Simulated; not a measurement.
# Nb2Cu2Li2O8, PBE +U: a self-consistent calculation at fixed positions

Program: an electronic-structure code (development build), plane waves with its own PAW datasets. The cell is a known structure type with other elements put in, at an estimated volume. It was generated, and needn't be a real material.

## Input

Lengths are in Å, energies in eV and positions fractional. Keys for the starting density, mixing and convergence are left out.

```yaml
crystal:
  lattice:
    - [0.0, 5.89197164, 0.0]
    - [5.73174263, 0.0, 0.0]
    - [2.86587131, 2.94598582, -4.43672524]
  atoms:
    - { symbol: Nb, position: [0.637, 0.387, 0.226], spin: 1.0 }
    - { symbol: Nb, position: [0.363, 0.613, 0.774], spin: 1.0 }
    - { symbol: Cu, position: [0.0, 0.0, 0.0], spin: 1.0 }
    - { symbol: Cu, position: [0.5, 0.0, 0.0], spin: 1.0 }
    - { symbol: Li, position: [0.0, 0.0, 0.5] }
    - { symbol: Li, position: [0.0, 0.5, 0.5] }
    - { symbol: O, position: [0.285, 0.275, 0.45] }
    - { symbol: O, position: [0.765, 0.275, 0.45] }
    - { symbol: O, position: [0.715, 0.725, 0.55] }
    - { symbol: O, position: [0.235, 0.725, 0.55] }
    - { symbol: O, position: [0.25, 0.23, 0.0] }
    - { symbol: O, position: [0.25, 0.77, 0.0] }
    - { symbol: O, position: [0.75, 0.23, 0.0] }
    - { symbol: O, position: [0.75, 0.77, 0.0] }
kpoints:
  mp_grid: { grid: [4, 4, 4], shift: [0.0, 0.0, 0.0] }
magnetization:
  spin_polarized: true
scf:
  occupations: { method: fermi_dirac, width: 0.0129 }
hamiltonian:
  pseudopotentials: { kind: paw }
  xc: pbe
  hubbard:
    projectors: all-electron-ortho-atomic
    sites:
      - { species: Cu, l: d, u: 6.65, j: 0.55 }
      - { species: Nb, l: d, u: 4.74, j: 0.89 }
basis:
  ecutwfc: 420
```

## Result

- Free energy: -27298.8852 eV per cell, -1949.9204 eV per atom (its zero depends on the PAW datasets)
- Energy extrapolated to zero smearing: -27298.8852 eV per cell
- Valence electrons: 118
- k-points at the start of the run: 18
- Spin: collinear
- Total spin moment of the cell: about 2.0 μB

Electrons near each atom are the smooth valence density's integral over a sphere (radii in Å: Nb 1.40, Cu 1.40, Li 1.40, O 0.95). The spheres may overlap, only waves up to 11 Å⁻¹ are summed, and the values aren't ionic charges. The spin moments are the program's own, from other spheres that don't overlap.

| Atom | Electrons | Spin moment, μB |
|---|---|---|
| Nb 1 | 13.25 | 0.01 |
| Nb 2 | 13.25 | 0.01 |
| Cu 3 | 18.87 | 0.69 |
| Cu 4 | 18.87 | 0.69 |
| Li 5 | 3.16 | 0.00 |
| Li 6 | 3.16 | 0.00 |
| O 7 | 5.84 | 0.01 |
| O 8 | 5.84 | 0.01 |
| O 9 | 5.84 | 0.01 |
| O 10 | 5.84 | 0.01 |
| O 11 | 5.83 | 0.11 |
| O 12 | 5.83 | 0.11 |
| O 13 | 5.83 | 0.11 |
| O 14 | 5.83 | 0.11 |

Long-wave Fourier components of the smooth valence density, as its integral over the cell times exp(-iG·r), in electrons:

| h k l | d, Å | Re | Im |
|---|---|---|---|
| 1 0 0 | 4.908 | -9.22 | 0.00 |
| 1 0 1 | 4.908 | 9.22 | 0.00 |
| 0 1 0 | 4.815 | 18.4 | 0.00 |
| 0 1 1 | 4.815 | 18.4 | 0.00 |
| 0 0 1 | 4.437 | 31.9 | 0.00 |
| 1 1 0 | 3.014 | 13.6 | 0.00 |
| 1 1 2 | 3.014 | -13.6 | 0.00 |
| 1 -1 1 | 3.014 | -13.6 | 0.00 |
| 1 -1 -1 | 3.014 | 13.6 | 0.00 |
| 2 0 1 | 2.946 | 11.8 | 0.00 |
| 0 2 1 | 2.866 | 38.0 | 0.00 |
| 1 0 2 | 2.643 | 12.5 | 0.00 |
| 1 0 -1 | 2.643 | -12.5 | 0.00 |
| 0 1 -1 | 2.628 | 42.8 | 0.00 |

This state isn't known to be the ground state.
